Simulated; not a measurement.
# Bi4Ag2Au2, PBEsol with spin-orbit coupling: a self-consistent calculation at fixed positions

Program: an electronic-structure code (development build), plane waves with its own PAW datasets. The cell is a known structure type with other elements put in, at an estimated volume. It was generated, and needn't be a real material.

## Input

Lengths are in Å, energies in eV and positions fractional. Keys for the starting density, mixing and convergence are left out.

```yaml
crystal:
  lattice:
    - [4.464004, 0.0, 0.0]
    - [0.0, 4.464004, 0.0]
    - [0.0, 0.0, 9.563368]
  atoms:
    - { symbol: Bi, position: [0.25, 0.25, 0.8174] }
    - { symbol: Bi, position: [0.75, 0.75, 0.1826] }
    - { symbol: Ag, position: [0.75, 0.75, 0.7617] }
    - { symbol: Ag, position: [0.25, 0.25, 0.2383] }
    - { symbol: Bi, position: [0.75, 0.25, 0.5] }
    - { symbol: Bi, position: [0.25, 0.75, 0.5] }
    - { symbol: Au, position: [0.75, 0.25, 0.0] }
    - { symbol: Au, position: [0.25, 0.75, 0.0] }
kpoints:
  mp_grid: { grid: [4, 4, 2], shift: [0.0, 0.0, 0.5] }
magnetization:
  noncollinear: true
  spin_orbit: true
scf:
  occupations: { method: fermi_dirac, width: 0.0102 }
hamiltonian:
  pseudopotentials: { kind: paw_fr }
  xc: pbesol
basis:
  ecutwfc: 420
```

## Result

- Free energy: -90266.7100 eV per cell, -11283.3388 eV per atom (its zero depends on the PAW datasets)
- Energy extrapolated to zero smearing: -90266.7084 eV per cell
- Valence electrons: 136
- k-points at the start of the run: 6
- Spin: spinor wavefunctions, with every site's spin moment under 0.01 μB

Electrons near each atom are the smooth valence density's integral over a sphere (radii in Å: Bi 1.40, Ag 1.40, Au 1.40). The spheres may overlap, only waves up to 11 Å⁻¹ are summed, and the values aren't ionic charges.

| Atom | Electrons |
|---|---|
| Bi 1 | 12.92 |
| Bi 2 | 12.92 |
| Ag 3 | 17.92 |
| Ag 4 | 17.92 |
| Bi 5 | 12.85 |
| Bi 6 | 12.85 |
| Au 7 | 17.87 |
| Au 8 | 17.87 |

Long-wave Fourier components of the smooth valence density, as its integral over the cell times exp(-iG·r), in electrons:

| h k l | d, Å | Re | Im |
|---|---|---|---|
| 0 0 1 | 9.563 | 22.3 | 0.00 |
| 0 0 2 | 4.782 | 7.11 | 0.00 |
| 0 1 1 | 4.045 | -11.2 | 0.00 |
| 0 1 -1 | 4.045 | 11.2 | 0.00 |
| 1 0 1 | 4.045 | -11.2 | 0.00 |
| 1 0 -1 | 4.045 | 11.2 | 0.00 |
| 0 1 2 | 3.263 | 8.93 | 0.00 |
| 0 1 -2 | 3.263 | -8.93 | 0.00 |
| 1 0 2 | 3.263 | 8.93 | 0.00 |
| 1 0 -2 | 3.263 | -8.93 | 0.00 |
| 0 0 3 | 3.188 | -14.0 | 0.00 |
| 1 1 0 | 3.156 | -1.76 | 0.00 |
| 1 -1 0 | 3.156 | 1.76 | 0.00 |
| 1 1 1 | 2.998 | -0.69 | 0.00 |

This state isn't known to be the ground state.
